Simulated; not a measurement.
# BiSb4SnRb2, revPBE: a self-consistent calculation at fixed positions

Program: an electronic-structure code (development build), plane waves with its own PAW datasets. The cell is a known structure type with other elements put in, at an estimated volume. It was generated, and needn't be a real material.

## Input

Lengths are in Å, energies in eV and positions fractional. Keys for the starting density, mixing and convergence are left out.

```yaml
crystal:
  lattice:
    - [-4.367228, 4.367228, 3.66327]
    - [4.367228, -4.367228, 3.66327]
    - [4.367228, 4.367228, -3.66327]
  atoms:
    - { symbol: Bi, position: [0.0, 0.0, 0.0] }
    - { symbol: Sb, position: [0.4297, 0.4297, 0.3422] }
    - { symbol: Sb, position: [0.5703, 0.9125, 0.0] }
    - { symbol: Sb, position: [0.0875, 0.0875, 0.6578] }
    - { symbol: Sb, position: [0.9125, 0.5703, 0.0] }
    - { symbol: Sn, position: [0.5, 0.5, 0.0] }
    - { symbol: Rb, position: [0.0, 0.5, 0.5] }
    - { symbol: Rb, position: [0.5, 0.0, 0.5] }
kpoints:
  mp_grid: { grid: [3, 3, 3], shift: [0.5, 0.5, 0.5] }
magnetization:
  spin_polarized: false
scf:
  occupations: { method: methfessel_paxton, width: 0.1246 }
  lower_state_search: "off"
hamiltonian:
  pseudopotentials: { kind: paw }
  xc: revpbe
basis:
  ecutwfc: 420
```

## Result

- Free energy: -50944.7580 eV per cell, -6368.0948 eV per atom (its zero depends on the PAW datasets)
- Energy extrapolated to zero smearing: -50944.7543 eV per cell
- Valence electrons: 107
- k-points at the start of the run: 6
- Spin: not polarised

Electrons near each atom are the smooth valence density's integral over a sphere (radii in Å: Bi 1.40, Sb 1.40, Sn 1.40, Rb 1.40). The spheres may overlap, only waves up to 11 Å⁻¹ are summed, and the values aren't ionic charges.

| Atom | Electrons |
|---|---|
| Bi 1 | 12.92 |
| Sb 2 | 13.12 |
| Sb 3 | 13.12 |
| Sb 4 | 13.12 |
| Sb 5 | 13.12 |
| Sn 6 | 12.34 |
| Rb 7 | 7.49 |
| Rb 8 | 7.49 |

Long-wave Fourier components of the smooth valence density, as its integral over the cell times exp(-iG·r), in electrons:

| h k l | d, Å | Re | Im |
|---|---|---|---|
| 0 0 1 | 6.176 | 21.9 | 0.00 |
| 1 -1 0 | 6.176 | 21.9 | 0.00 |
| 0 1 0 | 5.613 | -0.84 | 0.00 |
| 0 1 -1 | 5.613 | -0.84 | 0.00 |
| 1 0 0 | 5.613 | -0.84 | 0.00 |
| 1 0 -1 | 5.613 | -0.84 | 0.00 |
| 1 -1 1 | 4.367 | 8.18 | 0.00 |
| 1 -1 -1 | 4.367 | 8.18 | 0.00 |
| 1 1 -1 | 3.663 | -12.1 | 0.00 |
| 2 -1 0 | 3.447 | 0.50 | -29.0 |
| 2 -1 -1 | 3.447 | 0.50 | -29.0 |
| 0 1 1 | 3.447 | 0.50 | 29.0 |
| 0 1 -2 | 3.447 | 0.50 | 29.0 |
| 1 0 1 | 3.447 | 0.50 | 29.0 |

This state isn't known to be the ground state.
